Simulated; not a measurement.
# Li4Zn3GeP4, r2SCAN: a self-consistent calculation at fixed positions

Program: an electronic-structure code (development build), plane waves with its own PAW datasets. The cell is a crystal's, with a point defect. It was generated, and needn't be a real material.

## Input

Lengths are in Å, energies in eV and positions fractional. Keys for the starting density, mixing and convergence are left out.

```yaml
crystal:
  lattice:
    - [-5.940864, 0.069154, -0.179516]
    - [0.179516, 0.032457, 5.831679]
    - [2.991036, 5.692891, 3.038054]
  atoms:
    - { symbol: Li, position: [0.624888, 0.370363, 0.758499] }
    - { symbol: Li, position: [0.136676, 0.883969, 0.753207] }
    - { symbol: Li, position: [0.85091, 0.629078, 0.230838] }
    - { symbol: Li, position: [0.371621, 0.127189, 0.265185] }
    - { symbol: Zn, position: [0.887578, 0.105484, 0.262841] }
    - { symbol: Ge, position: [0.390503, 0.625986, 0.243489] }
    - { symbol: Zn, position: [0.615839, 0.865928, 0.744388] }
    - { symbol: Zn, position: [0.118079, 0.37076, 0.727989] }
    - { symbol: P, position: [0.984472, 0.988731, 0.988247] }
    - { symbol: P, position: [0.502989, 0.482185, 0.001439] }
    - { symbol: P, position: [0.755973, 0.737935, 0.506235] }
    - { symbol: P, position: [0.258884, 0.262871, 0.497722] }
kpoints:
  mp_grid: { grid: [4, 4, 3], shift: [0.0, 0.5, 0.0] }
magnetization:
  spin_polarized: false
scf:
  occupations: { method: fermi_dirac }
  lower_state_search: "off"
hamiltonian:
  pseudopotentials: { kind: paw }
  xc: r2scan
basis:
  ecutwfc: 500
```

## Result

- Free energy: -18141.9562 eV per cell, -1511.8297 eV per atom (its zero depends on the PAW datasets)
- Energy extrapolated to zero smearing: -18141.9328 eV per cell
- Valence electrons: 82
- k-points at the start of the run: 24
- Spin: not polarised

Electrons near each atom are the smooth valence density's integral over a sphere (radii in Å: Li 1.40, Zn 1.40, Ge 1.40, P 1.39). The spheres may overlap, only waves up to 11 Å⁻¹ are summed, and the values aren't ionic charges.

| Atom | Electrons |
|---|---|
| Li 1 | 2.97 |
| Li 2 | 2.89 |
| Li 3 | 2.96 |
| Li 4 | 2.87 |
| Zn 5 | 11.23 |
| Ge 6 | 12.95 |
| Zn 7 | 11.27 |
| Zn 8 | 11.25 |
| P 9 | 4.60 |
| P 10 | 4.64 |
| P 11 | 4.66 |
| P 12 | 4.66 |

Long-wave Fourier components of the smooth valence density, as its integral over the cell times exp(-iG·r), in electrons:

| h k l | d, Å | Re | Im |
|---|---|---|---|
| 0 0 1 | 5.710 | -1.84 | -1.34 |
| 1 0 0 | 5.317 | -1.92 | -0.44 |
| 0 1 1 | 5.214 | 1.76 | 2.31 |
| 1 0 -1 | 5.212 | -0.73 | -0.89 |
| 0 1 0 | 5.162 | -0.86 | 2.10 |
| 1 -1 -1 | 4.288 | -1.47 | 1.17 |
| 1 1 0 | 4.034 | 1.52 | -1.94 |
| 1 -1 0 | 3.443 | 12.4 | 28.8 |
| 1 -1 -2 | 3.415 | 3.77 | -29.6 |
| 1 1 1 | 3.334 | 11.2 | -28.4 |
| 1 1 -1 | 3.256 | 9.01 | 28.8 |
| 1 0 1 | 3.240 | -1.86 | 1.75 |
| 0 1 2 | 3.204 | 0.82 | 1.59 |
| 1 0 -2 | 3.169 | 3.60 | 0.67 |

This state isn't known to be the ground state.
